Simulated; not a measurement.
# PbNiF6Ho3Al9, PBE: a self-consistent calculation at fixed positions

Program: an electronic-structure code (development build), plane waves with its own PAW datasets. The cell is a stack of two films. It was generated, and needn't be a real material.

## Input

Lengths are in Å, energies in eV and positions fractional. Keys for the starting density, mixing and convergence are left out.

```yaml
crystal:
  lattice:
    - [5.770289, 0.09006, 0.037672]
    - [-2.645002, 4.982766, -0.002488]
    - [0.081692, 0.039058, 13.040657]
  atoms:
    - { symbol: Pb, position: [0.653511, 0.998001, 0.096137] }
    - { symbol: Ni, position: [0.011973, 0.66343, 0.247967] }
    - { symbol: F, position: [0.869018, 0.766705, 0.134983] }
    - { symbol: F, position: [0.98056, 0.295027, 0.017692] }
    - { symbol: F, position: [0.785681, 0.253042, 0.218985] }
    - { symbol: F, position: [0.411887, 0.199816, 0.065015] }
    - { symbol: F, position: [0.326998, 0.681415, 0.175451] }
    - { symbol: F, position: [0.213966, 0.079449, 0.27441] }
    - { symbol: Ho, position: [0.949294, 0.736581, 0.44314] }
    - { symbol: Al, position: [0.446485, 0.739829, 0.443444] }
    - { symbol: Al, position: [0.9325, 0.24303, 0.445014] }
    - { symbol: Al, position: [0.446378, 0.24057, 0.44199] }
    - { symbol: Ho, position: [0.953343, 0.749496, 0.851481] }
    - { symbol: Ho, position: [0.605308, 0.067615, 0.659434] }
    - { symbol: Al, position: [0.126347, 0.115077, 0.64935] }
    - { symbol: Al, position: [0.573178, 0.547437, 0.649742] }
    - { symbol: Al, position: [0.126339, 0.558095, 0.650067] }
    - { symbol: Al, position: [0.966601, 0.236747, 0.860486] }
    - { symbol: Al, position: [0.429462, 0.704179, 0.859745] }
    - { symbol: Al, position: [0.423484, 0.253385, 0.8559] }
kpoints:
  mp_grid: { grid: [4, 4, 2], shift: [0.5, 0.0, 0.0] }
magnetization:
  spin_polarized: false
scf:
  occupations: { method: fermi_dirac }
  lower_state_search: "off"
hamiltonian:
  pseudopotentials: { kind: paw }
  xc: pbe
basis:
  ecutwfc: 420
```

## Result

- Free energy: -61382.3277 eV per cell, -3069.1164 eV per atom (its zero depends on the PAW datasets)
- Energy extrapolated to zero smearing: -61381.2436 eV per cell
- Valence electrons: 164
- k-points at the start of the run: 16
- Spin: not polarised

Electrons near each atom are the smooth valence density's integral over a sphere (radii in Å: Pb 1.40, Ni 1.38, F 0.96, Ho 1.40, Al 1.40). The spheres may overlap, only waves up to 11 Å⁻¹ are summed, and the values aren't ionic charges.

| Atom | Electrons |
|---|---|
| Pb 1 | 12.08 |
| Ni 2 | 17.45 |
| F 3 | 6.68 |
| F 4 | 6.69 |
| F 5 | 6.69 |
| F 6 | 6.61 |
| F 7 | 6.67 |
| F 8 | 6.58 |
| Ho 9 | 19.16 |
| Al 10 | 1.96 |
| Al 11 | 1.96 |
| Al 12 | 1.91 |
| Ho 13 | 19.09 |
| Ho 14 | 19.12 |
| Al 15 | 2.14 |
| Al 16 | 2.13 |
| Al 17 | 2.12 |
| Al 18 | 2.16 |
| Al 19 | 2.05 |
| Al 20 | 2.03 |

Long-wave Fourier components of the smooth valence density, as its integral over the cell times exp(-iG·r), in electrons:

| h k l | d, Å | Re | Im |
|---|---|---|---|
| 0 0 1 | 13.040 | 7.19 | -17.3 |
| 0 0 2 | 6.520 | -16.6 | -13.4 |
| 1 0 0 | 5.139 | 32.4 | 22.0 |
| 0 1 0 | 5.023 | 18.2 | 28.4 |
| 1 -1 0 | 4.865 | -23.1 | -32.5 |
| 1 0 1 | 4.804 | -8.31 | -17.9 |
| 1 0 -1 | 4.758 | 8.32 | 18.1 |
| 0 1 1 | 4.697 | 10.5 | 3.16 |
| 0 1 -1 | 4.679 | -9.39 | -17.1 |
| 1 -1 1 | 4.570 | -6.89 | 14.8 |
| 1 -1 -1 | 4.547 | 10.5 | 7.08 |
| 0 0 3 | 4.347 | -16.2 | -1.33 |
| 1 0 2 | 4.064 | 5.70 | 43.3 |
| 1 0 -2 | 4.008 | -14.7 | -35.2 |

This state isn't known to be the ground state.
